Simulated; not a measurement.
# SnB2O6MgGa, PBE: a self-consistent calculation at fixed positions

Program: an electronic-structure code (development build), plane waves with its own PAW datasets. The cell is a crystal's, with a point defect. It was generated, and needn't be a real material.

## Input

Lengths are in Å, energies in eV and positions fractional. Keys for the starting density, mixing and convergence are left out.

```yaml
crystal:
  lattice:
    - [2.369867, 4.144923, -0.025956]
    - [-2.360771, 4.139672, -0.073019]
    - [-2.314044, 1.31772, 5.128653]
  atoms:
    - { symbol: Sn, position: [0.494922, 0.990991, 0.497321] }
    - { symbol: B, position: [0.238438, 0.459652, 0.814424] }
    - { symbol: B, position: [0.73136, 0.515166, 0.205613] }
    - { symbol: O, position: [0.521763, 0.221727, 0.754259] }
    - { symbol: O, position: [0.219202, 0.791376, 0.733491] }
    - { symbol: O, position: [0.989079, 0.508116, 0.713949] }
    - { symbol: O, position: [0.438359, 0.785228, 0.236092] }
    - { symbol: O, position: [0.759295, 0.212255, 0.245818] }
    - { symbol: O, position: [0.016938, 0.513514, 0.259892] }
    - { symbol: Mg, position: [0.01588, 0.006384, 0.993178] }
    - { symbol: Ga, position: [0.877319, 0.429723, 0.518266] }
kpoints:
  mp_grid: { grid: [5, 5, 4], shift: [0.5, 0.5, 0.0] }
magnetization:
  spin_polarized: false
scf:
  occupations: { method: fermi_dirac }
  lower_state_search: "off"
hamiltonian:
  pseudopotentials: { kind: paw }
  xc: pbe
basis:
  ecutwfc: 420
```

## Result

- Free energy: -15438.1700 eV per cell, -1403.4700 eV per atom (its zero depends on the PAW datasets)
- Energy extrapolated to zero smearing: -15438.1148 eV per cell
- Valence electrons: 79
- k-points at the start of the run: 51
- Spin: not polarised

Electrons near each atom are the smooth valence density's integral over a sphere (radii in Å: Sn 1.40, B 1.15, O 0.95, Mg 1.40, Ga 1.40). The spheres may overlap, only waves up to 11 Å⁻¹ are summed, and the values aren't ionic charges.

| Atom | Electrons |
|---|---|
| Sn 1 | 12.72 |
| B 2 | 6.06 |
| B 3 | 5.93 |
| O 4 | 5.86 |
| O 5 | 5.88 |
| O 6 | 6.48 |
| O 7 | 5.95 |
| O 8 | 5.96 |
| O 9 | 6.10 |
| Mg 10 | 9.53 |
| Ga 11 | 15.70 |

Long-wave Fourier components of the smooth valence density, as its integral over the cell times exp(-iG·r), in electrons:

| h k l | d, Å | Re | Im |
|---|---|---|---|
| 0 0 1 | 5.167 | -13.7 | 1.23 |
| 1 1 0 | 4.025 | -5.36 | -10.2 |
| 1 0 0 | 3.980 | 6.70 | 4.73 |
| 0 1 1 | 3.938 | 8.94 | 2.13 |
| 0 1 0 | 3.670 | -0.42 | -3.65 |
| 1 0 -1 | 3.624 | -0.76 | -8.90 |
| 1 1 1 | 3.617 | 11.7 | 7.55 |
| 1 1 -1 | 2.864 | 26.4 | 9.07 |
| 1 0 1 | 2.828 | 13.6 | -4.83 |
| 0 1 2 | 2.778 | 13.8 | -0.29 |
| 0 0 2 | 2.583 | -3.48 | -3.69 |
| 0 1 -1 | 2.508 | 6.71 | 2.98 |
| 1 0 -2 | 2.469 | 2.58 | 7.27 |
| 1 1 2 | 2.454 | -7.30 | -8.98 |

This state isn't known to be the ground state.
